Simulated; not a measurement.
# I2NC5H3, r2SCAN: a self-consistent calculation at fixed positions

Program: an electronic-structure code (development build), plane waves with its own PAW datasets. The cell is strained, with displaced atoms. It was generated, and needn't be a real material.

## Input

Lengths are in Å, energies in eV and positions fractional. Keys for the starting density, mixing and convergence are left out.

```yaml
crystal:
  lattice:
    - [-3.435163, -0.050991, 3.073809]
    - [3.562212, 0.114749, 3.213324]
    - [0.270715, 8.866165, 3.231091]
  atoms:
    - { symbol: I, position: [0.030964, 0.032004, 0.656842] }
    - { symbol: I, position: [0.695088, 0.682194, 0.338907] }
    - { symbol: "N", position: [0.798053, 0.795323, 0.993022] }
    - { symbol: C, position: [0.72934, 0.731812, 0.873878] }
    - { symbol: C, position: [0.616108, 0.60725, 0.132229] }
    - { symbol: C, position: [0.525354, 0.522115, 0.863643] }
    - { symbol: C, position: [0.388398, 0.382737, 0.13863] }
    - { symbol: H, position: [0.489324, 0.481679, 0.747953] }
    - { symbol: H, position: [0.243588, 0.239562, 0.245001] }
    - { symbol: C, position: [0.338562, 0.356991, 0.001854] }
    - { symbol: H, position: [0.160145, 0.167333, 0.998021] }
kpoints:
  mp_grid: { grid: [4, 4, 2], shift: [0.5, 0.0, 0.0] }
magnetization:
  spin_polarized: false
scf:
  occupations: { method: fermi_dirac, width: 0.035 }
  lower_state_search: "off"
hamiltonian:
  pseudopotentials: { kind: paw }
  xc: r2scan
basis:
  ecutwfc: 500
```

## Result

- Free energy: -16744.7247 eV per cell, -1522.2477 eV per atom (its zero depends on the PAW datasets)
- Energy extrapolated to zero smearing: -16744.7247 eV per cell
- Valence electrons: 62
- k-points at the start of the run: 16
- Spin: not polarised

Electrons near each atom are the smooth valence density's integral over a sphere (radii in Å: I 1.40, N 1.02, C 1.06, H 0.66). The spheres may overlap, only waves up to 11 Å⁻¹ are summed, and the values aren't ionic charges.

| Atom | Electrons |
|---|---|
| I 1 | 15.07 |
| I 2 | 15.08 |
| N 3 | 5.38 |
| C 4 | 4.67 |
| C 5 | 4.37 |
| C 6 | 4.71 |
| C 7 | 4.69 |
| H 8 | 0.74 |
| H 9 | 0.86 |
| C 10 | 4.61 |
| H 11 | 0.77 |

Long-wave Fourier components of the smooth valence density, as its integral over the cell times exp(-iG·r), in electrons:

| h k l | d, Å | Re | Im |
|---|---|---|---|
| 0 0 1 | 8.826 | 2.28 | -0.16 |
| 0 1 1 | 4.655 | -1.16 | 14.0 |
| 0 1 0 | 4.549 | -1.65 | 12.6 |
| 1 0 0 | 4.454 | -0.28 | 13.0 |
| 1 0 1 | 4.418 | -0.91 | 12.5 |
| 0 0 2 | 4.413 | -5.67 | -0.05 |
| 0 1 2 | 3.789 | -16.7 | -16.2 |
| 1 0 -1 | 3.646 | -17.0 | -14.8 |
| 0 1 -1 | 3.623 | -16.5 | -15.2 |
| 1 0 2 | 3.586 | -16.3 | -15.3 |
| 1 -1 0 | 3.494 | 41.2 | -0.86 |
| 1 -1 -1 | 3.301 | 2.73 | 0.60 |
| 1 -1 1 | 3.198 | 0.82 | 0.43 |
| 1 1 1 | 3.141 | -6.81 | 24.0 |

This state isn't known to be the ground state.
